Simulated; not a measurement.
# KNbF3, RPBE with spin-orbit coupling: a self-consistent calculation at fixed positions

Program: an electronic-structure code (development build), plane waves with its own PAW datasets. The cell is a known structure type with other elements put in, then strained and with its atoms displaced. It was generated, and needn't be a real material.

## Input

Lengths are in Å, energies in eV and positions fractional. Keys for the starting density, mixing and convergence are left out.

```yaml
crystal:
  lattice:
    - [4.383949, -0.066578, -0.056737]
    - [-0.065631, 4.318817, -0.028708]
    - [-0.064017, -0.028797, 4.318448]
  atoms:
    - { symbol: K, position: [0.910174, 0.995068, 0.922731] }
    - { symbol: Nb, position: [0.42086, 0.487476, 0.392525], spin: 1, spin_axis: [-0.61901, -0.69338, 0.36885] }
    - { symbol: F, position: [0.372015, 0.996633, 0.400338] }
    - { symbol: F, position: [0.377341, 0.487883, 0.910255] }
    - { symbol: F, position: [0.888754, 0.496876, 0.390061] }
kpoints:
  mp_grid: { grid: [4, 4, 4], shift: [0.5, 0.0, 0.0] }
magnetization:
  noncollinear: true
  spin_orbit: true
scf:
  occupations: { method: fermi_dirac }
hamiltonian:
  pseudopotentials: { kind: paw_fr }
  xc: rpbe
basis:
  ecutwfc: 420
```

## Result

- Free energy: -8536.0602 eV per cell, -1707.2120 eV per atom (its zero depends on the PAW datasets)
- Energy extrapolated to zero smearing: -8536.0501 eV per cell
- Valence electrons: 43
- k-points at the start of the run: 64
- Spin: spinor wavefunctions
- Total spin moment of the cell: about (-1.6, -1.7, -1.9) μB

Electrons near each atom are the smooth valence density's integral over a sphere (radii in Å: K 1.40, Nb 1.40, F 0.96). The spheres may overlap, only waves up to 11 Å⁻¹ are summed, and the values aren't ionic charges. The spin moments are the program's own, under a smooth weight round each atom that overlaps its neighbours', so an atom can show some of a neighbour's spin and they needn't add up to the total.

| Atom | Electrons | Spin moment (x, y, z), μB |
|---|---|---|
| K 1 | 7.82 | -0.01, -0.01, -0.01 |
| Nb 2 | 11.51 | -0.93, -1.04, -1.11 |
| F 3 | 6.75 | -0.13, -0.15, -0.15 |
| F 4 | 6.75 | -0.13, -0.15, -0.16 |
| F 5 | 6.75 | -0.13, -0.15, -0.16 |

Long-wave Fourier components of the smooth valence density, as its integral over the cell times exp(-iG·r), in electrons:

| h k l | d, Å | Re | Im |
|---|---|---|---|
| 1 0 0 | 4.381 | -6.74 | -5.83 |
| 0 1 0 | 4.317 | -8.99 | -0.99 |
| 0 0 1 | 4.317 | -6.10 | -7.08 |
| 1 -1 0 | 3.123 | 7.04 | 1.66 |
| 1 0 -1 | 3.119 | 6.68 | -1.08 |
| 0 1 -1 | 3.074 | 5.34 | -3.92 |
| 1 0 1 | 3.033 | 3.74 | 5.47 |
| 0 1 1 | 3.031 | 4.84 | 4.24 |
| 1 1 0 | 3.029 | 5.79 | 3.06 |
| 1 -1 -1 | 2.542 | 13.6 | 3.05 |
| 1 -1 1 | 2.519 | 2.90 | 13.0 |
| 1 1 -1 | 2.514 | 13.1 | 3.53 |
| 1 1 1 | 2.446 | 2.33 | 12.8 |
| 2 0 0 | 2.191 | 4.64 | 20.0 |

This state isn't known to be the ground state.
